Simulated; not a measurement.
# Rb2KF6V, a composed functional: a self-consistent calculation at fixed positions

Program: an electronic-structure code (development build), plane waves with its own PAW datasets. The cell matches entry 1534153 of the Crystallography Open Database, at 0.985 times its volume per atom.

## Input

Lengths are in Å, energies in eV and positions fractional. Keys for the starting density, mixing and convergence are left out.

```yaml
crystal:
  lattice:
    - [0.0, 4.40509694, 4.40509694]
    - [4.40509694, 0.0, 4.40509694]
    - [4.40509694, 4.40509694, 0.0]
  atoms:
    - { symbol: Rb, position: [0.25, 0.25, 0.25], spin: 0.0 }
    - { symbol: Rb, position: [0.75, 0.75, 0.75], spin: 0.0 }
    - { symbol: K, position: [0.5, 0.5, 0.5], spin: 0.0 }
    - { symbol: F, position: [0.78, 0.22, 0.22], spin: 0.0 }
    - { symbol: F, position: [0.22, 0.78, 0.22], spin: 0.0 }
    - { symbol: F, position: [0.22, 0.78, 0.78], spin: 0.0 }
    - { symbol: F, position: [0.78, 0.22, 0.78], spin: 0.0 }
    - { symbol: F, position: [0.22, 0.22, 0.78], spin: 0.0 }
    - { symbol: F, position: [0.78, 0.78, 0.22], spin: 0.0 }
    - { symbol: V, position: [0.0, 0.0, 0.0], spin: 2.0 }
kpoints:
  mp_grid: { grid: [4, 4, 4], shift: [0.0, 0.0, 0.0] }
magnetization:
  spin_polarized: true
scf:
  occupations: { method: fermi_dirac, width: 0.0163 }
hamiltonian:
  pseudopotentials: { kind: paw }
  xc:
    exchange: { pbe: { weight: 1.0, kappa: 1.155, mu: 0.1572 } }
    correlation: { pbe: 1.0 }
basis:
  ecutwfc: 420
```

## Result

- Free energy: -15713.6677 eV per cell, -1571.3668 eV per atom (its zero depends on the PAW datasets)
- Energy extrapolated to zero smearing: -15713.6676 eV per cell
- Valence electrons: 82
- k-points at the start of the run: 36 (the crystal's symmetry wasn't imposed)
- Spin: collinear
- Total spin moment of the cell: about 2.0 μB

Electrons near each atom are the smooth valence density's integral over a sphere (radii in Å: Rb 1.40, K 1.40, F 0.96, V 1.40). The spheres may overlap, only waves up to 11 Å⁻¹ are summed, and the values aren't ionic charges. The spin moments are the program's own, from other spheres that don't overlap.

| Atom | Electrons | Spin moment, μB |
|---|---|---|
| Rb 1 | 7.45 | 0.00 |
| Rb 2 | 7.45 | 0.00 |
| K 3 | 7.97 | 0.00 |
| F 4 | 6.72 | 0.01 |
| F 5 | 6.72 | 0.01 |
| F 6 | 6.72 | 0.01 |
| F 7 | 6.72 | 0.01 |
| F 8 | 6.72 | 0.01 |
| F 9 | 6.72 | 0.01 |
| V 10 | 13.05 | 1.50 |

Long-wave Fourier components of the smooth valence density, as its integral over the cell times exp(-iG·r), in electrons:

| h k l | d, Å | Re | Im |
|---|---|---|---|
| 0 0 1 | 5.087 | 10.9 | 0.00 |
| 0 1 0 | 5.087 | 11.0 | 0.00 |
| 1 0 0 | 5.087 | 10.9 | 0.00 |
| 1 1 1 | 5.087 | 10.9 | 0.00 |
| 0 1 1 | 4.405 | 18.4 | 0.00 |
| 1 0 1 | 4.405 | 18.4 | 0.00 |
| 1 1 0 | 4.405 | 18.4 | 0.00 |
| 0 1 -1 | 3.115 | 12.8 | 0.00 |
| 1 0 -1 | 3.115 | 12.7 | 0.00 |
| 1 1 2 | 3.115 | 12.7 | 0.00 |
| 1 2 1 | 3.115 | 12.8 | 0.00 |
| 1 -1 0 | 3.115 | 12.8 | 0.00 |
| 2 1 1 | 3.115 | 12.7 | 0.00 |
| 0 1 2 | 2.656 | 1.31 | 0.00 |

This state isn't known to be the ground state.
